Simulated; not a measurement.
# Ca4Ga4Pt4, r2SCAN: a self-consistent calculation at fixed positions

Program: an electronic-structure code (development build), plane waves with its own PAW datasets. The cell matches entry 1527281 of the Crystallography Open Database, at 1.006 times its volume per atom.

## Input

Lengths are in Å, energies in eV and positions fractional. Keys for the starting density, mixing and convergence are left out.

```yaml
crystal:
  lattice:
    - [7.199238, 0.0, 0.0]
    - [0.0, 4.438394, 0.0]
    - [0.0, 0.0, 7.61111]
  atoms:
    - { symbol: Ca, position: [0.0088, 0.25, 0.6911] }
    - { symbol: Ca, position: [0.4912, 0.75, 0.1911] }
    - { symbol: Ca, position: [0.5088, 0.25, 0.8089] }
    - { symbol: Ca, position: [0.9912, 0.75, 0.3089] }
    - { symbol: Ga, position: [0.1704, 0.25, 0.0788] }
    - { symbol: Ga, position: [0.3296, 0.75, 0.5788] }
    - { symbol: Ga, position: [0.6704, 0.25, 0.4212] }
    - { symbol: Ga, position: [0.8296, 0.75, 0.9212] }
    - { symbol: Pt, position: [0.2983, 0.25, 0.4014] }
    - { symbol: Pt, position: [0.2017, 0.75, 0.9014] }
    - { symbol: Pt, position: [0.7983, 0.25, 0.0986] }
    - { symbol: Pt, position: [0.7017, 0.75, 0.5986] }
kpoints:
  mp_grid: { grid: [3, 4, 3], shift: [0.5, 0.5, 0.0] }
magnetization:
  spin_polarized: false
scf:
  occupations: { method: fermi_dirac, width: 0.0438 }
  lower_state_search: "off"
hamiltonian:
  pseudopotentials: { kind: paw }
  xc: r2scan
basis:
  ecutwfc: 500
```

## Result

- Free energy: -72606.7956 eV per cell, -6050.5663 eV per atom (its zero depends on the PAW datasets)
- Energy extrapolated to zero smearing: -72606.7725 eV per cell
- Valence electrons: 164
- k-points at the start of the run: 8
- Spin: not polarised

Electrons near each atom are the smooth valence density's integral over a sphere (radii in Å: Ca 1.40, Ga 1.40, Pt 1.40). The spheres may overlap, only waves up to 11 Å⁻¹ are summed, and the values aren't ionic charges.

| Atom | Electrons |
|---|---|
| Ca 1 | 8.49 |
| Ca 2 | 8.49 |
| Ca 3 | 8.49 |
| Ca 4 | 8.49 |
| Ga 5 | 12.13 |
| Ga 6 | 12.13 |
| Ga 7 | 12.13 |
| Ga 8 | 12.13 |
| Pt 9 | 17.07 |
| Pt 10 | 17.07 |
| Pt 11 | 17.07 |
| Pt 12 | 17.07 |

Long-wave Fourier components of the smooth valence density, as its integral over the cell times exp(-iG·r), in electrons:

| h k l | d, Å | Re | Im |
|---|---|---|---|
| 1 0 1 | 5.230 | 22.5 | 0.00 |
| 1 0 -1 | 5.230 | 22.5 | 0.00 |
| 0 1 1 | 3.834 | -25.0 | 0.00 |
| 0 1 -1 | 3.834 | 25.0 | 0.00 |
| 0 0 2 | 3.806 | 19.6 | 0.00 |
| 2 0 0 | 3.600 | -37.7 | 0.00 |
| 1 1 1 | 3.384 | 8.20 | 0.00 |
| 1 1 -1 | 3.384 | 8.20 | 0.00 |
| 1 -1 1 | 3.384 | -8.20 | 0.00 |
| 1 -1 -1 | 3.384 | -8.20 | 0.00 |
| 1 0 2 | 3.364 | 14.3 | 0.00 |
| 1 0 -2 | 3.364 | -14.3 | 0.00 |
| 2 0 1 | 3.254 | 2.78 | 0.00 |
| 2 0 -1 | 3.254 | -2.78 | 0.00 |

This state isn't known to be the ground state.
